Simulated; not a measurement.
# Hf2P2Li2, HSE06: a self-consistent calculation at fixed positions

Program: an electronic-structure code (development build), plane waves with its own PAW datasets. The cell is a known structure type with other elements put in, at an estimated volume. It was generated, and needn't be a real material.

## Input

Lengths are in Å, energies in eV and positions fractional. Keys for the starting density, mixing and convergence are left out.

```yaml
crystal:
  lattice:
    - [4.284838, 0.0, 0.0]
    - [0.0, 4.284838, 0.0]
    - [0.0, 0.0, 6.175847]
  atoms:
    - { symbol: Hf, position: [0.0, 0.0, 0.0] }
    - { symbol: Hf, position: [0.5, 0.5, 0.0] }
    - { symbol: P, position: [0.0, 0.5, 0.7638] }
    - { symbol: P, position: [0.5, 0.0, 0.2362] }
    - { symbol: Li, position: [0.0, 0.0, 0.5] }
    - { symbol: Li, position: [0.5, 0.5, 0.5] }
kpoints:
  mp_grid: { grid: [3, 3, 2], shift: [0, 0, 0] }
magnetization:
  spin_polarized: false
scf:
  occupations: { method: fermi_dirac }
hamiltonian:
  pseudopotentials: { kind: paw }
  xc: hse06
basis:
  ecutwfc: 420
```

## Result

The hybrid ran on the mesh above. Its free energy and density were then corrected to a 4×4×3 mesh, by adding the change that a PBE run showed between the two meshes.

- Free energy: -33369.1194 eV per cell, -5561.5199 eV per atom (its zero depends on the PAW datasets)
- Valence electrons: 68
- k-points at the start of the run: 6
- Spin: not polarised

Electrons near each atom are the smooth valence density's integral over a sphere (radii in Å: Hf 1.40, P 1.39, Li 1.40). The spheres may overlap, only waves up to 11 Å⁻¹ are summed, and the values aren't ionic charges.

| Atom | Electrons |
|---|---|
| Hf 1 | 24.15 |
| Hf 2 | 24.15 |
| P 3 | 4.82 |
| P 4 | 4.82 |
| Li 5 | 2.65 |
| Li 6 | 2.65 |

Long-wave Fourier components of the smooth valence density, as its integral over the cell times exp(-iG·r), in electrons:

| h k l | d, Å | Re | Im |
|---|---|---|---|
| 0 0 1 | 6.176 | 42.2 | 0.00 |
| 0 1 1 | 3.521 | 0.00 | -4.83 |
| 0 1 -1 | 3.521 | 0.00 | 4.83 |
| 1 0 1 | 3.521 | 0.00 | 4.83 |
| 1 0 -1 | 3.521 | 0.00 | -4.83 |
| 0 0 2 | 3.088 | 35.5 | 0.00 |
| 1 1 0 | 3.030 | 34.7 | 0.00 |
| 1 -1 0 | 3.030 | 34.7 | 0.00 |
| 1 1 1 | 2.720 | 28.6 | 0.00 |
| 1 1 -1 | 2.720 | 28.6 | 0.00 |
| 1 -1 1 | 2.720 | 28.6 | 0.00 |
| 1 -1 -1 | 2.720 | 28.6 | 0.00 |
| 0 1 2 | 2.505 | 0.00 | -0.54 |
| 0 1 -2 | 2.505 | 0.00 | 0.54 |

This state isn't known to be the ground state.
